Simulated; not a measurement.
# C3H5, B3LYP: a self-consistent calculation at fixed positions

Program: an electronic-structure code (development build), plane waves with its own PAW datasets. The system is an isolated atom, molecule or cluster in a periodic box.

## Input

Lengths are in Å, energies in eV and positions fractional. Keys for the starting density, mixing and convergence are left out.

```yaml
crystal:
  lattice:
    - [12.519103, 0.0, 0.0]
    - [0.0, 11.077362, 0.0]
    - [0.0, 0.0, 12.82091]
  atoms:
    - { symbol: C, position: [0.434380664, 0.511815881, 0.431884261] }
    - { symbol: C, position: [0.544006309, 0.513608962, 0.484213032], spin: 1.0 }
    - { symbol: C, position: [0.547917618, 0.510834238, 0.591745271] }
    - { symbol: H, position: [0.439169642, 0.574506398, 0.36493602] }
    - { symbol: H, position: [0.42034328, 0.425493602, 0.403786699] }
    - { symbol: H, position: [0.37578517, 0.544862365, 0.483515314] }
    - { symbol: H, position: [0.478996236, 0.509582275, 0.63506398] }
    - { symbol: H, position: [0.62421483, 0.513053798, 0.629656453] }
kpoints:
  mp_grid: { grid: [1, 1, 1], shift: [0, 0, 0] }
magnetization:
  spin_polarized: true
scf:
  occupations: { method: fermi_dirac }
hamiltonian:
  pseudopotentials: { kind: paw }
  xc: b3lyp
basis:
  ecutwfc: 420
```

## Result

- Free energy: -834.5108 eV per cell, -104.3139 eV per atom (its zero depends on the PAW datasets)
- Valence electrons: 17
- k-points at the start of the run: 1
- Spin: collinear
- Total spin moment of the cell: about 1.0 μB

Electrons near each atom are the smooth valence density's integral over a sphere (radii in Å: C 1.06, H 0.66). The spheres may overlap, only waves up to 11 Å⁻¹ are summed, and the values aren't ionic charges. The spin moments are the program's own, from other spheres that don't overlap.

| Atom | Electrons | Spin moment, μB |
|---|---|---|
| C 1 | 4.69 | 0.01 |
| C 2 | 4.07 | 0.33 |
| C 3 | 4.57 | -0.01 |
| H 4 | 0.86 | 0.01 |
| H 5 | 0.95 | 0.00 |
| H 6 | 0.92 | 0.01 |
| H 7 | 0.95 | 0.02 |
| H 8 | 0.89 | 0.01 |

Long-wave Fourier components of the smooth valence density, as its integral over the cell times exp(-iG·r), in electrons:

| h k l | d, Å | Re | Im |
|---|---|---|---|
| 0 0 1 | 12.821 | -14.4 | 0.18 |
| 1 0 0 | 12.519 | -15.1 | -0.21 |
| 0 1 0 | 11.077 | -16.0 | 1.28 |
| 1 0 1 | 8.957 | 10.7 | 0.04 |
| 1 0 -1 | 8.957 | 14.9 | 0.42 |
| 0 1 1 | 8.382 | 13.6 | -1.34 |
| 0 1 -1 | 8.382 | 13.6 | -0.78 |
| 1 1 0 | 8.296 | 14.3 | -0.98 |
| 1 -1 0 | 8.296 | 14.2 | 1.26 |
| 1 1 1 | 6.965 | -10.2 | 0.89 |
| 1 1 -1 | 6.965 | -14.1 | 0.61 |
| 1 -1 1 | 6.965 | -10.1 | -0.69 |
| 1 -1 -1 | 6.965 | -14.1 | -1.51 |
| 0 0 2 | 6.410 | 8.24 | 0.23 |

This state isn't known to be the ground state.
